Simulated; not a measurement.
# In2Pr4Ge4, PBE: a self-consistent calculation at fixed positions

Program: an electronic-structure code (development build), plane waves with its own PAW datasets. The cell is a known structure type with other elements put in, then strained and with its atoms displaced. It was generated, and needn't be a real material.

## Input

Lengths are in Å, energies in eV and positions fractional. Keys for the starting density, mixing and convergence are left out.

```yaml
crystal:
  lattice:
    - [7.574526, -0.019841, 0.056962]
    - [-0.019841, 7.644809, 0.025191]
    - [0.032996, 0.014593, 4.395573]
  atoms:
    - { symbol: In, position: [0.000267, 0.000328, 0.987071] }
    - { symbol: In, position: [0.494906, 0.517498, 0.988247] }
    - { symbol: Pr, position: [0.200198, 0.684692, 0.466901] }
    - { symbol: Pr, position: [0.321557, 0.177077, 0.534738] }
    - { symbol: Pr, position: [0.814981, 0.353716, 0.63288] }
    - { symbol: Pr, position: [0.657892, 0.806124, 0.447004] }
    - { symbol: Ge, position: [0.369996, 0.8605, 0.996355] }
    - { symbol: Ge, position: [0.105783, 0.371093, 0.005893] }
    - { symbol: Ge, position: [0.630354, 0.1449, 0.97565] }
    - { symbol: Ge, position: [0.87618, 0.63842, 0.008872] }
kpoints:
  mp_grid: { grid: [3, 3, 4], shift: [0.0, 0.0, 0.5] }
magnetization:
  spin_polarized: false
scf:
  occupations: { method: fermi_dirac }
  lower_state_search: "off"
hamiltonian:
  pseudopotentials: { kind: paw }
  xc: pbe
basis:
  ecutwfc: 420
```

## Result

- Free energy: -56116.7852 eV per cell, -5611.6785 eV per atom (its zero depends on the PAW datasets)
- Energy extrapolated to zero smearing: -56115.9123 eV per cell
- Valence electrons: 134
- k-points at the start of the run: 18
- Spin: not polarised

Electrons near each atom are the smooth valence density's integral over a sphere (radii in Å: In 1.40, Pr 1.40, Ge 1.40). The spheres may overlap, only waves up to 11 Å⁻¹ are summed, and the values aren't ionic charges.

| Atom | Electrons |
|---|---|
| In 1 | 11.43 |
| In 2 | 11.54 |
| Pr 3 | 10.44 |
| Pr 4 | 10.39 |
| Pr 5 | 10.58 |
| Pr 6 | 10.45 |
| Ge 7 | 13.06 |
| Ge 8 | 12.99 |
| Ge 9 | 12.99 |
| Ge 10 | 13.04 |

Long-wave Fourier components of the smooth valence density, as its integral over the cell times exp(-iG·r), in electrons:

| h k l | d, Å | Re | Im |
|---|---|---|---|
| 0 1 0 | 7.645 | -3.45 | 3.35 |
| 1 0 0 | 7.574 | -1.36 | -0.34 |
| 1 -1 0 | 5.395 | -10.7 | -0.13 |
| 1 1 0 | 5.366 | -6.59 | -5.92 |
| 0 0 1 | 4.395 | 35.5 | 6.12 |
| 1 0 1 | 3.826 | 0.35 | 3.98 |
| 0 2 0 | 3.822 | -6.46 | -1.03 |
| 0 1 1 | 3.821 | 10.3 | -2.56 |
| 0 1 -1 | 3.799 | -11.5 | -0.60 |
| 2 0 0 | 3.787 | 0.77 | 0.98 |
| 1 0 -1 | 3.777 | 8.19 | 3.17 |
| 1 1 1 | 3.426 | 8.02 | 4.26 |
| 1 -2 0 | 3.420 | -5.75 | -3.16 |
| 1 -1 1 | 3.417 | 2.95 | -3.05 |

This state isn't known to be the ground state.
